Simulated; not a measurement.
# CuCrS2, a composed functional: a self-consistent calculation at fixed positions

Program: an electronic-structure code (development build), plane waves with its own PAW datasets. The cell is a known structure type with other elements put in, then strained and with its atoms displaced. It was generated, and needn't be a real material.

## Input

Lengths are in Å, energies in eV and positions fractional. Keys for the starting density, mixing and convergence are left out.

```yaml
crystal:
  lattice:
    - [3.415825, -0.07578, -0.066887]
    - [-1.77354, 2.947227, 0.058334]
    - [-1.8512, 1.05984, 5.94656]
  atoms:
    - { symbol: Cu, position: [0.536424, 0.583719, 0.494283], spin: 1.0 }
    - { symbol: Cr, position: [0.002068, 0.002781, 0.960992], spin: 3.0 }
    - { symbol: S, position: [0.234383, 0.709204, 0.808515] }
    - { symbol: S, position: [0.729738, 0.249086, 0.199108] }
kpoints:
  mp_grid: { grid: [6, 6, 3], shift: [0, 0, 0] }
magnetization:
  spin_polarized: true
scf:
  occupations: { method: fermi_dirac }
hamiltonian:
  pseudopotentials: { kind: paw }
  xc: { exchange: pbe, correlation: pbe, exx: { coeff: 0.331 } }
basis:
  ecutwfc: 420
```

## Result

- Free energy: -11808.3052 eV per cell, -2952.0763 eV per atom (its zero depends on the PAW datasets)
- Energy extrapolated to zero smearing: -11808.3052 eV per cell
- Valence electrons: 45
- k-points at the start of the run: 56
- Spin: collinear
- Total spin moment of the cell: about 3.0 μB

Electrons near each atom are the smooth valence density's integral over a sphere (radii in Å: Cu 1.40, Cr 1.40, S 1.32). The spheres may overlap, only waves up to 11 Å⁻¹ are summed, and the values aren't ionic charges. The spin moments are the program's own, from other spheres that don't overlap.

| Atom | Electrons | Spin moment, μB |
|---|---|---|
| Cu 1 | 18.25 | 0.01 |
| Cr 2 | 14.11 | 2.53 |
| S 3 | 5.90 | -0.02 |
| S 4 | 5.56 | -0.04 |

Long-wave Fourier components of the smooth valence density, as the integral over the cell of the density times exp(-iG·r), in electrons:

| h k l | d, Å | Re | Im |
|---|---|---|---|
| 0 0 1 | 5.901 | -2.28 | 2.23 |
| 1 -1 -1 | 2.980 | -6.11 | -5.97 |
| 0 0 2 | 2.950 | 18.7 | 5.59 |
| 0 1 0 | 2.861 | -3.92 | 7.02 |
| 1 0 0 | 2.838 | -4.95 | 3.10 |
| 1 -1 0 | 2.805 | 17.8 | 4.29 |
| 0 1 1 | 2.775 | 16.6 | -5.18 |
| 1 0 -1 | 2.765 | 17.9 | -6.61 |
| 1 -1 -2 | 2.535 | 23.7 | -0.76 |
| 0 1 -1 | 2.412 | 21.6 | -8.63 |
| 1 0 1 | 2.390 | 23.4 | -0.45 |
| 1 0 -2 | 2.266 | -7.22 | -0.17 |
| 0 1 2 | 2.265 | -6.13 | 8.83 |
| 1 -1 1 | 2.242 | -5.92 | -2.24 |

This state isn't known to be the ground state. A hybrid can settle in a wrong state on a partly filled d or f shell, so these values are doubtful.
